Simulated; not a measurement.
# V2F6K2, PBE: a self-consistent calculation at fixed positions

Program: an electronic-structure code (development build), plane waves with its own PAW datasets. The cell matches entry 4344527 of the Crystallography Open Database, at 1.006 times its volume per atom.

## Input

Lengths are in Å, energies in eV and positions fractional. Keys for the starting density, mixing and convergence are left out.

```yaml
crystal:
  lattice:
    - [4.13904603, 0.0, 4.13904603]
    - [0.0, 4.13904603, 0.0]
    - [4.13904603, 0.0, -4.13904603]
  atoms:
    - { symbol: V, position: [0.0, 0.5, 0.5] }
    - { symbol: V, position: [0.5, 0.5, 0.0] }
    - { symbol: F, position: [0.25, 0.5, 0.25] }
    - { symbol: F, position: [0.75, 0.5, 0.75] }
    - { symbol: F, position: [0.25, 0.5, 0.75] }
    - { symbol: F, position: [0.75, 0.5, 0.25] }
    - { symbol: F, position: [0.0, 0.0, 0.5] }
    - { symbol: F, position: [0.5, 0.0, 0.0] }
    - { symbol: K, position: [0.0, 0.0, 0.0] }
    - { symbol: K, position: [0.5, 0.0, 0.5] }
kpoints:
  mp_grid: { grid: [3, 4, 3], shift: [0.0, 0.5, 0.0] }
magnetization:
  spin_polarized: true
scf:
  occupations: { method: gaussian, width: 0.0137 }
hamiltonian:
  pseudopotentials: { kind: paw }
  xc: pbe
total_charge: 2
basis:
  ecutwfc: 420
```

## Result

- Free energy: -13774.8929 eV per cell, -1377.4893 eV per atom (its zero depends on the PAW datasets)
- Energy extrapolated to zero smearing: -13774.8929 eV per cell
- Valence electrons: 84
- k-points at the start of the run: 18 (the crystal's symmetry wasn't imposed)
- Spin: collinear
- Total spin moment of the cell: about 4.0 μB

Electrons near each atom are the smooth valence density's integral over a sphere (radii in Å: V 1.40, F 0.96, K 1.40). The spheres may overlap, only waves up to 11 Å⁻¹ are summed, and the values aren't ionic charges. The spin moments are the program's own, from other spheres that don't overlap.

| Atom | Electrons | Spin moment, μB |
|---|---|---|
| V 1 | 11.87 | 1.62 |
| V 2 | 11.87 | 1.62 |
| F 3 | 6.66 | -0.01 |
| F 4 | 6.66 | -0.01 |
| F 5 | 6.66 | -0.01 |
| F 6 | 6.66 | -0.01 |
| F 7 | 6.66 | 0.01 |
| F 8 | 6.66 | 0.01 |
| K 9 | 7.79 | 0.00 |
| K 10 | 7.79 | 0.00 |

Long-wave Fourier components of the smooth valence density, as its integral over the cell times exp(-iG·r), in electrons:

| h k l | d, Å | Re | Im |
|---|---|---|---|
| 0 1 0 | 4.139 | -18.9 | 0.00 |
| 1 0 1 | 4.139 | -18.9 | 0.00 |
| 1 0 -1 | 4.139 | -18.9 | 0.00 |
| 0 0 2 | 2.927 | 15.1 | 0.00 |
| 1 1 1 | 2.927 | 15.0 | 0.00 |
| 1 1 -1 | 2.927 | 15.0 | 0.00 |
| 1 -1 1 | 2.927 | 15.0 | 0.00 |
| 1 -1 -1 | 2.927 | 15.0 | 0.00 |
| 2 0 0 | 2.927 | 15.1 | 0.00 |
| 0 1 2 | 2.390 | 22.3 | 0.00 |
| 0 1 -2 | 2.390 | 22.3 | 0.00 |
| 2 1 0 | 2.390 | 22.3 | 0.00 |
| 2 -1 0 | 2.390 | 22.3 | 0.00 |
| 0 2 0 | 2.070 | 42.7 | 0.00 |

This state isn't known to be the ground state.
